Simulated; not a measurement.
# GdSb, r2SCAN: a self-consistent calculation at fixed positions

Program: an electronic-structure code (development build), plane waves with its own PAW datasets. The cell matches entry 9008639 of the Crystallography Open Database, at 1.008 times its volume per atom.

## Input

Lengths are in Å, energies in eV and positions fractional. Keys for the starting density, mixing and convergence are left out.

```yaml
crystal:
  lattice:
    - [0.0, 3.11627404, 3.11627404]
    - [3.11627404, 0.0, 3.11627404]
    - [3.11627404, 3.11627404, 0.0]
  atoms:
    - { symbol: Gd, position: [0.0, 0.0, 0.0] }
    - { symbol: Sb, position: [0.5, 0.5, 0.5] }
kpoints:
  mp_grid: { grid: [5, 5, 5], shift: [0.0, 0.0, 0.0] }
magnetization:
  spin_polarized: false
scf:
  occupations: { method: fermi_dirac, width: 0.0647 }
  lower_state_search: standard
hamiltonian:
  pseudopotentials: { kind: paw }
  xc: r2scan
basis:
  ecutwfc: 500
```

## Result

- Free energy: -15839.8332 eV per cell, -7919.9166 eV per atom (its zero depends on the PAW datasets)
- Energy extrapolated to zero smearing: -15839.7994 eV per cell
- Valence electrons: 33
- k-points at the start of the run: 63 (the crystal's symmetry wasn't imposed)
- Spin: not polarised

Electrons near each atom are the smooth valence density's integral over a sphere (radii in Å: Gd 1.40, Sb 1.40). The spheres may overlap, only waves up to 11 Å⁻¹ are summed, and the values aren't ionic charges.

| Atom | Electrons |
|---|---|
| Gd 1 | 15.80 |
| Sb 2 | 13.31 |

Long-wave Fourier components of the smooth valence density, as its integral over the cell times exp(-iG·r), in electrons:

| h k l | d, Å | Re | Im |
|---|---|---|---|
| 0 0 1 | 3.598 | 1.75 | 0.00 |
| 0 1 0 | 3.598 | 1.75 | 0.00 |
| 1 0 0 | 3.598 | 1.75 | 0.00 |
| 1 1 1 | 3.598 | 1.75 | 0.00 |
| 0 1 1 | 3.116 | 20.0 | 0.00 |
| 1 0 1 | 3.116 | 20.0 | 0.00 |
| 1 1 0 | 3.116 | 20.0 | 0.00 |
| 0 1 -1 | 2.204 | 14.1 | 0.00 |
| 1 0 -1 | 2.204 | 14.1 | 0.00 |
| 1 1 2 | 2.204 | 14.1 | 0.00 |
| 1 -1 0 | 2.204 | 14.1 | 0.00 |
| 1 2 1 | 2.204 | 14.1 | 0.00 |
| 2 1 1 | 2.204 | 14.1 | 0.00 |
| 0 1 2 | 1.879 | 0.67 | 0.00 |

This state isn't known to be the ground state.
